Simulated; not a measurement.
# N2NdLa, r2SCAN: a self-consistent calculation at fixed positions

Program: an electronic-structure code (development build), plane waves with its own PAW datasets. The cell is a known structure type with other elements put in, then strained and with its atoms displaced. It was generated, and needn't be a real material.

## Input

Lengths are in Å, energies in eV and positions fractional. Keys for the starting density, mixing and convergence are left out.

```yaml
crystal:
  lattice:
    - [1.775084, 3.047633, 0.002785]
    - [-1.847935, 3.089694, -0.01597]
    - [-1.792654, 1.031334, 6.097331]
  atoms:
    - { symbol: "N", position: [0.226107, 0.567544, 0.704436] }
    - { symbol: "N", position: [0.760821, 0.487317, 0.27865] }
    - { symbol: Nd, position: [0.508712, 0.026998, 0.501371] }
    - { symbol: La, position: [0.991983, 0.011317, 0.01639] }
kpoints:
  mp_grid: { grid: [6, 6, 3], shift: [0.0, 0.0, 0.5] }
magnetization:
  spin_polarized: false
scf:
  occupations: { method: methfessel_paxton, width: 0.1387 }
  lower_state_search: standard
hamiltonian:
  pseudopotentials: { kind: paw }
  xc: r2scan
basis:
  ecutwfc: 500
```

## Result

- Free energy: -14382.8715 eV per cell, -3595.7179 eV per atom (its zero depends on the PAW datasets)
- Energy extrapolated to zero smearing: -14382.8710 eV per cell
- Valence electrons: 35
- k-points at the start of the run: 56
- Spin: not polarised

Electrons near each atom are the smooth valence density's integral over a sphere (radii in Å: N 1.02, Nd 1.40, La 1.40). The spheres may overlap, only waves up to 11 Å⁻¹ are summed, and the values aren't ionic charges.

| Atom | Electrons |
|---|---|
| N 1 | 4.78 |
| N 2 | 4.82 |
| Nd 3 | 11.66 |
| La 4 | 8.27 |

Long-wave Fourier components of the smooth valence density, as its integral over the cell times exp(-iG·r), in electrons:

| h k l | d, Å | Re | Im |
|---|---|---|---|
| 0 0 1 | 6.109 | -5.24 | -0.87 |
| 0 1 1 | 3.100 | -2.66 | 0.49 |
| 0 0 2 | 3.054 | 4.34 | -1.66 |
| 1 0 0 | 3.048 | -1.74 | 0.61 |
| 1 1 0 | 3.028 | -1.34 | 1.24 |
| 0 1 0 | 2.990 | 3.67 | -0.22 |
| 1 0 -1 | 2.920 | 3.25 | 0.37 |
| 1 1 1 | 2.906 | 3.06 | -1.38 |
| 0 1 2 | 2.583 | 14.0 | -2.17 |
| 1 0 1 | 2.568 | 13.8 | 0.07 |
| 1 1 -1 | 2.554 | 13.4 | -1.90 |
| 0 1 -1 | 2.403 | 0.46 | 0.24 |
| 1 0 -2 | 2.354 | -0.28 | 0.64 |
| 1 1 2 | 2.348 | -0.30 | 0.51 |

This state isn't known to be the ground state.
